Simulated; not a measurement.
# La2Fe2F6, PBE +U: a self-consistent calculation at fixed positions

Program: an electronic-structure code (development build), plane waves with its own PAW datasets. The cell is a known structure type with other elements put in, then strained and with its atoms displaced. It was generated, and needn't be a real material.

## Input

Lengths are in Å, energies in eV and positions fractional. Keys for the starting density, mixing and convergence are left out.

```yaml
crystal:
  lattice:
    - [2.766711, 4.94883, 0.225548]
    - [-3.091525, 5.136361, 0.183908]
    - [0.145493, -3.150409, 5.005349]
  atoms:
    - { symbol: La, position: [0.205194, 0.215283, 0.634335] }
    - { symbol: La, position: [0.7194, 0.697987, 0.131788] }
    - { symbol: Fe, position: [0.999645, 0.00564, 0.00472] }
    - { symbol: Fe, position: [0.497457, 0.508431, 0.496154] }
    - { symbol: F, position: [0.139497, 0.389196, 0.316332] }
    - { symbol: F, position: [0.78347, 0.133465, 0.307284] }
    - { symbol: F, position: [0.392069, 0.802159, 0.312446] }
    - { symbol: F, position: [0.29403, 0.910739, 0.828971] }
    - { symbol: F, position: [0.900372, 0.616175, 0.813736] }
    - { symbol: F, position: [0.632729, 0.283233, 0.812323] }
kpoints:
  mp_grid: { grid: [4, 4, 4], shift: [0.5, 0.0, 0.0] }
magnetization:
  spin_polarized: true
scf:
  occupations: { method: fermi_dirac }
hamiltonian:
  pseudopotentials: { kind: paw }
  xc: pbe
  hubbard:
    projectors: all-electron-ortho-atomic
    sites: [{ species: Fe, l: d, u_eff: 3.01 }]
basis:
  ecutwfc: 420
```

## Result

- Free energy: -26314.0116 eV per cell, -2631.4012 eV per atom (its zero depends on the PAW datasets)
- Energy extrapolated to zero smearing: -26313.9093 eV per cell
- Valence electrons: 96
- k-points at the start of the run: 32
- Spin: collinear
- Total spin moment of the cell: about -0.1 μB

Electrons near each atom are the smooth valence density's integral over a sphere (radii in Å: La 1.40, Fe 1.40, F 0.96). The spheres may overlap, only waves up to 11 Å⁻¹ are summed, and the values aren't ionic charges. The spin moments are the program's own, from other spheres that don't overlap.

| Atom | Electrons | Spin moment, μB |
|---|---|---|
| La 1 | 8.31 | -0.01 |
| La 2 | 8.31 | -0.02 |
| Fe 3 | 15.34 | -2.61 |
| Fe 4 | 15.28 | 2.68 |
| F 5 | 6.74 | 0.00 |
| F 6 | 6.72 | 0.00 |
| F 7 | 6.76 | 0.00 |
| F 8 | 6.75 | -0.01 |
| F 9 | 6.76 | 0.00 |
| F 10 | 6.72 | 0.00 |

Long-wave Fourier components of the smooth valence density, as its integral over the cell times exp(-iG·r), in electrons:

| h k l | d, Å | Re | Im |
|---|---|---|---|
| 0 0 1 | 5.128 | 0.76 | -0.99 |
| 0 1 0 | 4.969 | -0.05 | -1.36 |
| 1 0 0 | 4.761 | 0.24 | -0.34 |
| 1 1 -1 | 4.662 | 0.00 | 0.69 |
| 1 1 0 | 4.373 | 18.0 | -11.1 |
| 0 1 -1 | 4.258 | 18.9 | 8.54 |
| 1 0 -1 | 4.042 | 19.6 | 8.70 |
| 0 1 1 | 3.133 | 24.8 | 5.93 |
| 1 0 1 | 3.115 | 23.5 | 7.68 |
| 1 2 -1 | 2.991 | 16.5 | -1.53 |
| 1 1 -2 | 2.939 | 22.3 | -6.85 |
| 1 -1 0 | 2.924 | 14.5 | 0.31 |
| 2 1 -1 | 2.827 | 14.3 | -0.10 |
| 1 1 1 | 2.725 | 0.36 | -1.75 |

This state isn't known to be the ground state.
